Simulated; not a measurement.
# GaAg, PBE: a self-consistent calculation at fixed positions

Program: an electronic-structure code (development build), plane waves with its own PAW datasets. The cell matches entry 1509342 of the Crystallography Open Database, at 0.994 times its volume per atom.

## Input

Lengths are in Å, energies in eV and positions fractional. Keys for the starting density, mixing and convergence are left out.

```yaml
crystal:
  lattice:
    - [3.164173, 0.0, 0.0]
    - [0.0, 3.164173, 0.0]
    - [0.0, 0.0, 3.164173]
  atoms:
    - { symbol: Ga, position: [0.5, 0.5, 0.5] }
    - { symbol: Ag, position: [0.0, 0.0, 0.0] }
kpoints:
  mp_grid: { grid: [6, 6, 6], shift: [0.5, 0.5, 0.5] }
magnetization:
  spin_polarized: false
scf:
  occupations: { method: fermi_dirac }
  lower_state_search: "off"
hamiltonian:
  pseudopotentials: { kind: paw }
  xc: pbe
basis:
  ecutwfc: 420
```

## Result

- Free energy: -11373.2999 eV per cell, -5686.6499 eV per atom (its zero depends on the PAW datasets)
- Energy extrapolated to zero smearing: -11373.2869 eV per cell
- Valence electrons: 32
- k-points at the start of the run: 10
- Spin: not polarised

Electrons near each atom are the smooth valence density's integral over a sphere (radii in Å: Ga 1.40, Ag 1.40). The spheres may overlap, only waves up to 11 Å⁻¹ are summed, and the values aren't ionic charges.

| Atom | Electrons |
|---|---|
| Ga 1 | 12.16 |
| Ag 2 | 18.22 |

Long-wave Fourier components of the smooth valence density, as its integral over the cell times exp(-iG·r), in electrons:

| h k l | d, Å | Re | Im |
|---|---|---|---|
| 0 0 1 | 3.164 | 3.75 | 0.00 |
| 0 1 0 | 3.164 | 3.75 | 0.00 |
| 1 0 0 | 3.164 | 3.75 | 0.00 |
| 0 1 1 | 2.237 | 17.1 | 0.00 |
| 0 1 -1 | 2.237 | 17.1 | 0.00 |
| 1 0 1 | 2.237 | 17.1 | 0.00 |
| 1 0 -1 | 2.237 | 17.1 | 0.00 |
| 1 1 0 | 2.237 | 17.1 | 0.00 |
| 1 -1 0 | 2.237 | 17.1 | 0.00 |
| 1 1 1 | 1.827 | 0.86 | 0.00 |
| 1 1 -1 | 1.827 | 0.86 | 0.00 |
| 1 -1 1 | 1.827 | 0.86 | 0.00 |
| 1 -1 -1 | 1.827 | 0.86 | 0.00 |
| 0 0 2 | 1.582 | 11.3 | 0.00 |

This state isn't known to be the ground state.
